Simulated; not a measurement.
# Ir6Sn4B2, a composed functional: a self-consistent calculation at fixed positions

Program: an electronic-structure code (development build), plane waves with its own PAW datasets. The cell is a crystal's, with a point defect. It was generated, and needn't be a real material.

## Input

Lengths are in Å, energies in eV and positions fractional. Keys for the starting density, mixing and convergence are left out.

```yaml
crystal:
  lattice:
    - [6.637325, 0.003723, -0.003413]
    - [-3.315438, 5.805511, -0.061759]
    - [-0.002896, -0.062187, 5.528427]
  atoms:
    - { symbol: Ir, position: [0.259832, 0.000259, 0.259938] }
    - { symbol: Ir, position: [0.74678, 0.760057, 0.743197] }
    - { symbol: Ir, position: [0.987679, 0.257147, 0.255608] }
    - { symbol: Ir, position: [0.2534, 0.008931, 0.742438] }
    - { symbol: Ir, position: [0.756203, 0.762216, 0.258318] }
    - { symbol: Ir, position: [0.012534, 0.27322, 0.743888] }
    - { symbol: Sn, position: [0.656533, 0.319414, 0.503615] }
    - { symbol: Sn, position: [0.967455, 0.585964, 7.4e-05] }
    - { symbol: Sn, position: [0.591728, 0.98867, 0.007285] }
    - { symbol: Sn, position: [0.427989, 0.416132, 0.987195] }
    - { symbol: B, position: [0.003498, 0.005159, 0.003028] }
    - { symbol: B, position: [0.99187, 0.000651, 0.512384] }
kpoints:
  mp_grid: { grid: [3, 3, 3], shift: [0.5, 0.5, 0.0] }
magnetization:
  spin_polarized: false
scf:
  occupations: { method: fermi_dirac, width: 0.0189 }
  lower_state_search: "off"
hamiltonian:
  pseudopotentials: { kind: paw }
  xc: { exchange: r2scan, correlation: pbesol }
basis:
  ecutwfc: 500
```

## Result

- Free energy: -96276.5339 eV per cell, -8023.0445 eV per atom (its zero depends on the PAW datasets)
- Energy extrapolated to zero smearing: -96276.5307 eV per cell
- Valence electrons: 164
- k-points at the start of the run: 14
- Spin: not polarised

Electrons near each atom are the smooth valence density's integral over a sphere (radii in Å: Ir 1.40, Sn 1.40, B 1.15). The spheres may overlap, only waves up to 11 Å⁻¹ are summed, and the values aren't ionic charges.

| Atom | Electrons |
|---|---|
| Ir 1 | 16.17 |
| Ir 2 | 16.34 |
| Ir 3 | 16.18 |
| Ir 4 | 16.25 |
| Ir 5 | 16.33 |
| Ir 6 | 16.18 |
| Sn 7 | 12.24 |
| Sn 8 | 12.43 |
| Sn 9 | 12.44 |
| Sn 10 | 12.37 |
| B 11 | 3.23 |
| B 12 | 3.40 |

Long-wave Fourier components of the smooth valence density, as its integral over the cell times exp(-iG·r), in electrons:

| h k l | d, Å | Re | Im |
|---|---|---|---|
| 0 1 0 | 5.806 | 19.8 | -10.5 |
| 1 0 0 | 5.765 | 17.5 | 13.4 |
| 1 -1 0 | 5.760 | 18.3 | -9.85 |
| 0 0 1 | 5.527 | 18.9 | 0.79 |
| 0 1 -1 | 4.048 | -5.49 | 12.2 |
| 1 0 -1 | 4.014 | -5.15 | -4.51 |
| 1 -1 1 | 4.008 | -1.28 | 10.3 |
| 1 -1 -1 | 3.968 | -1.05 | 4.22 |
| 1 0 1 | 3.966 | -0.37 | -5.63 |
| 0 1 1 | 3.960 | -3.05 | 6.88 |
| 1 1 0 | 3.345 | -24.9 | -26.1 |
| 1 -2 0 | 3.342 | -17.9 | -29.4 |
| 2 -1 0 | 3.319 | -23.5 | 26.5 |
| 0 2 0 | 2.903 | -5.88 | 11.9 |

This state isn't known to be the ground state.
